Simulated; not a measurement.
# La2Cu8P6, a composed functional: a self-consistent calculation at fixed positions

Program: an electronic-structure code (development build), plane waves with its own PAW datasets. The cell is strained, with displaced atoms. It was generated, and needn't be a real material.

## Input

Lengths are in Å, energies in eV and positions fractional. Keys for the starting density, mixing and convergence are left out.

```yaml
crystal:
  lattice:
    - [5.893843, 0.011558, 0.145075]
    - [0.011558, 6.061749, 0.007461]
    - [0.184298, 0.009479, 7.250639]
  atoms:
    - { symbol: La, position: [0.251246, 0.247787, 0.007907] }
    - { symbol: La, position: [0.759199, 0.75417, 0.981938] }
    - { symbol: Cu, position: [0.504733, 0.022633, 0.672039] }
    - { symbol: Cu, position: [0.478599, 0.479694, 0.666737] }
    - { symbol: Cu, position: [0.034316, 0.485626, 0.668576] }
    - { symbol: Cu, position: [0.020024, 0.020663, 0.668207] }
    - { symbol: Cu, position: [0.974858, 0.984342, 0.3327] }
    - { symbol: Cu, position: [0.977183, 0.53081, 0.329646] }
    - { symbol: Cu, position: [0.515356, 0.526671, 0.326815] }
    - { symbol: Cu, position: [0.521007, 0.966868, 0.319854] }
    - { symbol: P, position: [0.744174, 0.251464, 0.856225] }
    - { symbol: P, position: [0.247748, 0.742875, 0.849833] }
    - { symbol: P, position: [0.23255, 0.735903, 0.164495] }
    - { symbol: P, position: [0.752179, 0.245303, 0.153278] }
    - { symbol: P, position: [0.263652, 0.236803, 0.47283] }
    - { symbol: P, position: [0.744874, 0.730872, 0.528262] }
kpoints:
  mp_grid: { grid: [3, 3, 3], shift: [0.5, 0.5, 0.5] }
magnetization:
  spin_polarized: false
scf:
  occupations: { method: fermi_dirac }
  lower_state_search: "off"
hamiltonian:
  pseudopotentials: { kind: paw }
  xc:
    exchange: { pbe: { weight: 1.0, kappa: 0.639, mu: 0.1404 } }
    correlation: lyp
basis:
  ecutwfc: 420
```

## Result

- Free energy: -69497.2813 eV per cell, -4343.5801 eV per atom (its zero depends on the PAW datasets)
- Energy extrapolated to zero smearing: -69497.2174 eV per cell
- Valence electrons: 204
- k-points at the start of the run: 14
- Spin: not polarised

Electrons near each atom are the smooth valence density's integral over a sphere (radii in Å: La 1.40, Cu 1.40, P 1.39). The spheres may overlap, only waves up to 11 Å⁻¹ are summed, and the values aren't ionic charges.

| Atom | Electrons |
|---|---|
| La 1 | 8.27 |
| La 2 | 8.29 |
| Cu 3 | 18.65 |
| Cu 4 | 18.75 |
| Cu 5 | 18.69 |
| Cu 6 | 18.63 |
| Cu 7 | 18.70 |
| Cu 8 | 18.81 |
| Cu 9 | 18.73 |
| Cu 10 | 18.69 |
| P 11 | 4.82 |
| P 12 | 4.73 |
| P 13 | 4.80 |
| P 14 | 4.81 |
| P 15 | 4.72 |
| P 16 | 4.80 |

Long-wave Fourier components of the smooth valence density, as its integral over the cell times exp(-iG·r), in electrons:

| h k l | d, Å | Re | Im |
|---|---|---|---|
| 0 0 1 | 7.244 | -49.6 | -0.56 |
| 0 1 0 | 6.062 | -0.25 | 3.06 |
| 1 0 0 | 5.888 | -0.20 | 1.50 |
| 1 0 1 | 4.685 | 11.5 | -0.04 |
| 0 1 1 | 4.654 | 15.9 | -1.65 |
| 0 1 -1 | 4.643 | -13.8 | -1.30 |
| 1 0 -1 | 4.461 | -12.5 | -0.38 |
| 1 1 0 | 4.232 | -8.45 | 5.38 |
| 1 -1 0 | 4.216 | 9.26 | 4.39 |
| 1 1 1 | 3.715 | -4.89 | -1.12 |
| 1 -1 1 | 3.699 | -3.33 | -1.98 |
| 0 0 2 | 3.622 | -56.6 | -0.82 |
| 1 1 -1 | 3.595 | 3.89 | -0.99 |
| 1 -1 -1 | 3.591 | -1.90 | -1.86 |

This state isn't known to be the ground state.
